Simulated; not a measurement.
# W2Mg2, r2SCAN: a self-consistent calculation at fixed positions

Program: an electronic-structure code (development build), plane waves with its own PAW datasets. The cell is a known structure type with other elements put in, then strained and with its atoms displaced. It was generated, and needn't be a real material.

## Input

Lengths are in Å, energies in eV and positions fractional. Keys for the starting density, mixing and convergence are left out.

```yaml
crystal:
  lattice:
    - [4.679805, -0.016064, -0.013321]
    - [-0.019428, 5.71113, 0.013997]
    - [0.014335, 0.01207, 4.960826]
  atoms:
    - { symbol: W, position: [0.999613, 0.203902, 0.314803] }
    - { symbol: W, position: [0.985302, 0.804045, 0.763507] }
    - { symbol: Mg, position: [0.449988, 0.705545, 0.282973] }
    - { symbol: Mg, position: [0.496209, 0.354323, 0.751857] }
kpoints:
  mp_grid: { grid: [4, 3, 4], shift: [0.0, 0.5, 0.0] }
magnetization:
  spin_polarized: false
scf:
  occupations: { method: fermi_dirac }
  lower_state_search: "off"
hamiltonian:
  pseudopotentials: { kind: paw }
  xc: r2scan
basis:
  ecutwfc: 500
```

## Result

- Free energy: -24635.7977 eV per cell, -6158.9494 eV per atom (its zero depends on the PAW datasets)
- Energy extrapolated to zero smearing: -24635.7005 eV per cell
- Valence electrons: 48
- k-points at the start of the run: 26
- Spin: not polarised

Electrons near each atom are the smooth valence density's integral over a sphere (radii in Å: W 1.40, Mg 1.40). The spheres may overlap, only waves up to 11 Å⁻¹ are summed, and the values aren't ionic charges.

| Atom | Electrons |
|---|---|
| W 1 | 11.71 |
| W 2 | 11.71 |
| Mg 3 | 8.62 |
| Mg 4 | 8.63 |

Long-wave Fourier components of the smooth valence density, as its integral over the cell times exp(-iG·r), in electrons:

| h k l | d, Å | Re | Im |
|---|---|---|---|
| 0 1 0 | 5.711 | -0.60 | 1.31 |
| 0 0 1 | 4.961 | -5.10 | 1.05 |
| 1 0 0 | 4.680 | 4.65 | -1.81 |
| 0 1 1 | 3.754 | -3.21 | 0.51 |
| 0 1 -1 | 3.736 | 2.47 | 4.53 |
| 1 -1 0 | 3.632 | 10.7 | 2.13 |
| 1 1 0 | 3.608 | 13.4 | -0.05 |
| 1 0 1 | 3.404 | -4.05 | 0.64 |
| 1 0 -1 | 3.404 | 1.56 | 0.41 |
| 1 -1 -1 | 2.935 | -25.0 | -10.3 |
| 1 -1 1 | 2.926 | 24.1 | 1.03 |
| 1 1 1 | 2.922 | -25.3 | 4.59 |
| 1 1 -1 | 2.913 | 22.4 | 4.25 |
| 0 2 0 | 2.856 | -18.4 | 3.52 |

This state isn't known to be the ground state.
